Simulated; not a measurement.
# Sb4Dy2Ag2, r2SCAN: a self-consistent calculation at fixed positions

Program: an electronic-structure code (development build), plane waves with its own PAW datasets. The cell is a crystal's, with a point defect. It was generated, and needn't be a real material.

## Input

Lengths are in Å, energies in eV and positions fractional. Keys for the starting density, mixing and convergence are left out.

```yaml
crystal:
  lattice:
    - [4.293674, 0.00567, 0.002815]
    - [0.00567, 4.276054, -0.002745]
    - [0.006899, -0.006728, 10.528772]
  atoms:
    - { symbol: Sb, position: [0.260304, 0.228333, 0.272516] }
    - { symbol: Dy, position: [0.721654, 0.773142, 0.741537], spin: 5.0 }
    - { symbol: Sb, position: [0.242334, 0.200625, 0.827069] }
    - { symbol: Dy, position: [0.748453, 0.735559, 0.1865], spin: -5.0 }
    - { symbol: Ag, position: [0.738396, 0.299686, 0.987942] }
    - { symbol: Ag, position: [0.217897, 0.757043, 0.006945] }
    - { symbol: Sb, position: [0.776406, 0.239557, 0.503434] }
    - { symbol: Sb, position: [0.241874, 0.731743, 0.500282] }
kpoints:
  mp_grid: { grid: [4, 4, 2], shift: [0.0, 0.0, 0.0] }
magnetization:
  spin_polarized: true
scf:
  occupations: { method: gaussian, width: 0.0473 }
hamiltonian:
  pseudopotentials: { kind: paw }
  xc: r2scan
basis:
  ecutwfc: 500
```

## Result

- Free energy: -62442.5928 eV per cell, -7805.3241 eV per atom (its zero depends on the PAW datasets)
- Energy extrapolated to zero smearing: -62442.5849 eV per cell
- Valence electrons: 138
- k-points at the start of the run: 20
- Spin: collinear
- Total spin moment of the cell: about 0.0 μB

Electrons near each atom are the smooth valence density's integral over a sphere (radii in Å: Sb 1.40, Dy 1.40, Ag 1.40). The spheres may overlap, only waves up to 11 Å⁻¹ are summed, and the values aren't ionic charges. The spin moments are the program's own, from other spheres that don't overlap.

| Atom | Electrons | Spin moment, μB |
|---|---|---|
| Sb 1 | 13.17 | 0.03 |
| Dy 2 | 17.81 | 4.70 |
| Sb 3 | 13.31 | -0.02 |
| Dy 4 | 17.83 | -4.69 |
| Ag 5 | 18.19 | -0.01 |
| Ag 6 | 18.18 | -0.01 |
| Sb 7 | 13.13 | -0.01 |
| Sb 8 | 13.12 | 0.01 |

Long-wave Fourier components of the smooth valence density, as the integral over the cell of the density times exp(-iG·r), in electrons:

| h k l | d, Å | Re | Im |
|---|---|---|---|
| 0 0 1 | 10.529 | 19.1 | 0.90 |
| 0 0 2 | 5.264 | 10.1 | 0.26 |
| 1 0 0 | 4.294 | 1.31 | 8.06 |
| 0 1 0 | 4.276 | 1.24 | 9.20 |
| 1 0 1 | 3.978 | -4.03 | 0.32 |
| 1 0 -1 | 3.974 | 4.03 | 3.35 |
| 0 1 -1 | 3.963 | -2.07 | -2.08 |
| 0 1 1 | 3.960 | -3.33 | 7.00 |
| 0 0 3 | 3.510 | -9.14 | 1.33 |
| 1 0 2 | 3.329 | 25.5 | -7.65 |
| 1 0 -2 | 3.325 | -12.2 | -7.85 |
| 0 1 -2 | 3.321 | -32.0 | -10.2 |
| 0 1 2 | 3.317 | 15.9 | -4.62 |
| 1 1 0 | 3.034 | 0.25 | -5.92 |

A later search on this cell and these settings reached a state 3.9 meV per atom lower, so the state above isn't the ground state. An open f shell has many self-consistent states, and a run often ends in a higher one.
